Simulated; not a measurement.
# B6Si8Zn2, a composed functional: a self-consistent calculation at fixed positions

Program: an electronic-structure code (development build), plane waves with its own PAW datasets. The cell is a known structure type with other elements put in, at an estimated volume. It was generated, and needn't be a real material.

## Input

Lengths are in Å, energies in eV and positions fractional. Keys for the starting density, mixing and convergence are left out.

```yaml
crystal:
  lattice:
    - [2.843304, 0.0, 0.0]
    - [0.0, 23.537132, 0.0]
    - [0.0, 0.0, 2.863412]
  atoms:
    - { symbol: B, position: [0.0, 0.1224, 0.0] }
    - { symbol: B, position: [0.0, 0.8776, 0.0] }
    - { symbol: Si, position: [0.0, 0.30476, 0.0] }
    - { symbol: Si, position: [0.0, 0.69524, 0.0] }
    - { symbol: B, position: [0.0, 0.235, 0.5] }
    - { symbol: B, position: [0.0, 0.765, 0.5] }
    - { symbol: Si, position: [0.5, 0.80476, 0.0] }
    - { symbol: Si, position: [0.5, 0.19524, 0.0] }
    - { symbol: Si, position: [0.5, 0.91598, 0.5] }
    - { symbol: Si, position: [0.5, 0.08402, 0.5] }
    - { symbol: Zn, position: [0.5, 0.5, 0.0] }
    - { symbol: Si, position: [0.0, 0.41598, 0.5] }
    - { symbol: Si, position: [0.0, 0.58402, 0.5] }
    - { symbol: B, position: [0.5, 0.6224, 0.0] }
    - { symbol: B, position: [0.5, 0.3776, 0.0] }
    - { symbol: Zn, position: [0.0, 0.0, 0.0] }
kpoints:
  mp_grid: { grid: [6, 1, 6], shift: [0.5, 0.0, 0.0] }
magnetization:
  spin_polarized: false
scf:
  occupations: { method: fermi_dirac }
  lower_state_search: "off"
hamiltonian:
  pseudopotentials: { kind: paw }
  xc: { exchange: r2scan, correlation: pbesol }
basis:
  ecutwfc: 500
```

## Result

- Free energy: -12719.7145 eV per cell, -794.9822 eV per atom (its zero depends on the PAW datasets)
- Energy extrapolated to zero smearing: -12719.6323 eV per cell
- Valence electrons: 74
- k-points at the start of the run: 12
- Spin: not polarised

Electrons near each atom are the smooth valence density's integral over a sphere (radii in Å: B 1.15, Si 1.40, Zn 1.40). The spheres may overlap, only waves up to 11 Å⁻¹ are summed, and the values aren't ionic charges.

| Atom | Electrons |
|---|---|
| B 1 | 2.93 |
| B 2 | 2.93 |
| Si 3 | 3.51 |
| Si 4 | 3.51 |
| B 5 | 2.95 |
| B 6 | 2.95 |
| Si 7 | 3.71 |
| Si 8 | 3.71 |
| Si 9 | 3.55 |
| Si 10 | 3.55 |
| Zn 11 | 11.18 |
| Si 12 | 3.56 |
| Si 13 | 3.56 |
| B 14 | 2.93 |
| B 15 | 2.93 |
| Zn 16 | 11.18 |

Long-wave Fourier components of the smooth valence density, as its integral over the cell times exp(-iG·r), in electrons:

| h k l | d, Å | Re | Im |
|---|---|---|---|
| 0 1 0 | 23.537 | 0.56 | 0.00 |
| 0 2 0 | 11.769 | 14.0 | 0.00 |
| 0 3 0 | 7.846 | -1.54 | 0.00 |
| 0 4 0 | 5.884 | 12.6 | 0.00 |
| 0 5 0 | 4.707 | 2.10 | 0.00 |
| 0 6 0 | 3.923 | 11.2 | 0.00 |
| 0 7 0 | 3.362 | -2.08 | 0.00 |
| 0 8 0 | 2.942 | 18.6 | 0.00 |
| 0 0 1 | 2.863 | 19.0 | 0.00 |
| 1 0 0 | 2.843 | 2.71 | 0.00 |
| 0 1 1 | 2.842 | -0.25 | 0.00 |
| 0 1 -1 | 2.842 | -0.25 | 0.00 |
| 1 1 0 | 2.823 | 16.0 | 0.00 |
| 1 -1 0 | 2.823 | 16.0 | 0.00 |

This state isn't known to be the ground state.
